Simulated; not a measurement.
# Y2Ir4, PBE: a self-consistent calculation at fixed positions

Program: an electronic-structure code (development build), plane waves with its own PAW datasets. The cell is strained, with displaced atoms. It was generated, and needn't be a real material.

## Input

Lengths are in Å, energies in eV and positions fractional. Keys for the starting density, mixing and convergence are left out.

```yaml
crystal:
  lattice:
    - [0.019166, 3.646479, 3.743544]
    - [3.77964, -0.138738, 3.901447]
    - [3.689456, 3.714198, -0.048553]
  atoms:
    - { symbol: "Y", position: [0.018545, 0.038831, 0.945834] }
    - { symbol: "Y", position: [0.211722, 0.322717, 0.246069] }
    - { symbol: Ir, position: [0.673675, 0.535311, 0.640351], spin: 1, spin_axis: [0.66123, -0.73476, 0.15134] }
    - { symbol: Ir, position: [0.062255, 0.629719, 0.658079], spin: 1, spin_axis: [-0.23317, 0.96853, -0.08705] }
    - { symbol: Ir, position: [0.604892, 0.60274, 0.113085], spin: 1, spin_axis: [-0.91583, -0.39147, 0.08943] }
    - { symbol: Ir, position: [0.658083, 0.125074, 0.641391], spin: 1, spin_axis: [0.16077, -0.48786, -0.85799] }
kpoints:
  mp_grid: { grid: [4, 4, 4], shift: [0.0, 0.5, 0.0] }
magnetization:
  noncollinear: true
  spin_orbit: false
scf:
  occupations: { method: fermi_dirac }
hamiltonian:
  pseudopotentials: { kind: paw }
  xc: pbe
basis:
  ecutwfc: 420
```

## Result

- Free energy: -55439.7558 eV per cell, -9239.9593 eV per atom (its zero depends on the PAW datasets)
- Energy extrapolated to zero smearing: -55439.6840 eV per cell
- Valence electrons: 90
- k-points at the start of the run: 64
- Spin: spinor wavefunctions, with every site's spin moment under 0.01 μB

Electrons near each atom are the smooth valence density's integral over a sphere (radii in Å: Y 1.40, Ir 1.40). The spheres may overlap, only waves up to 11 Å⁻¹ are summed, and the values aren't ionic charges.

| Atom | Electrons |
|---|---|
| Y 1 | 9.14 |
| Y 2 | 9.20 |
| Ir 3 | 16.64 |
| Ir 4 | 16.41 |
| Ir 5 | 16.26 |
| Ir 6 | 16.37 |

Long-wave Fourier components of the smooth valence density, as its integral over the cell times exp(-iG·r), in electrons:

| h k l | d, Å | Re | Im |
|---|---|---|---|
| 0 1 0 | 4.504 | -19.3 | 2.46 |
| 0 0 1 | 4.362 | -6.51 | 17.6 |
| 1 1 1 | 4.290 | -8.36 | -10.5 |
| 1 0 0 | 4.263 | -2.22 | 17.3 |
| 1 1 0 | 3.841 | 4.21 | -1.17 |
| 1 0 1 | 3.745 | -12.9 | 0.84 |
| 0 1 1 | 3.723 | 1.86 | 4.70 |
| 0 1 -1 | 2.757 | 6.01 | 0.80 |
| 1 2 1 | 2.712 | 9.63 | -2.00 |
| 1 -1 0 | 2.664 | 5.65 | -5.06 |
| 1 0 -1 | 2.637 | 9.55 | -9.15 |
| 1 1 2 | 2.617 | 8.41 | -7.30 |
| 2 1 1 | 2.612 | 7.90 | -4.00 |
| 1 2 0 | 2.363 | 11.1 | 12.6 |

This state isn't known to be the ground state.
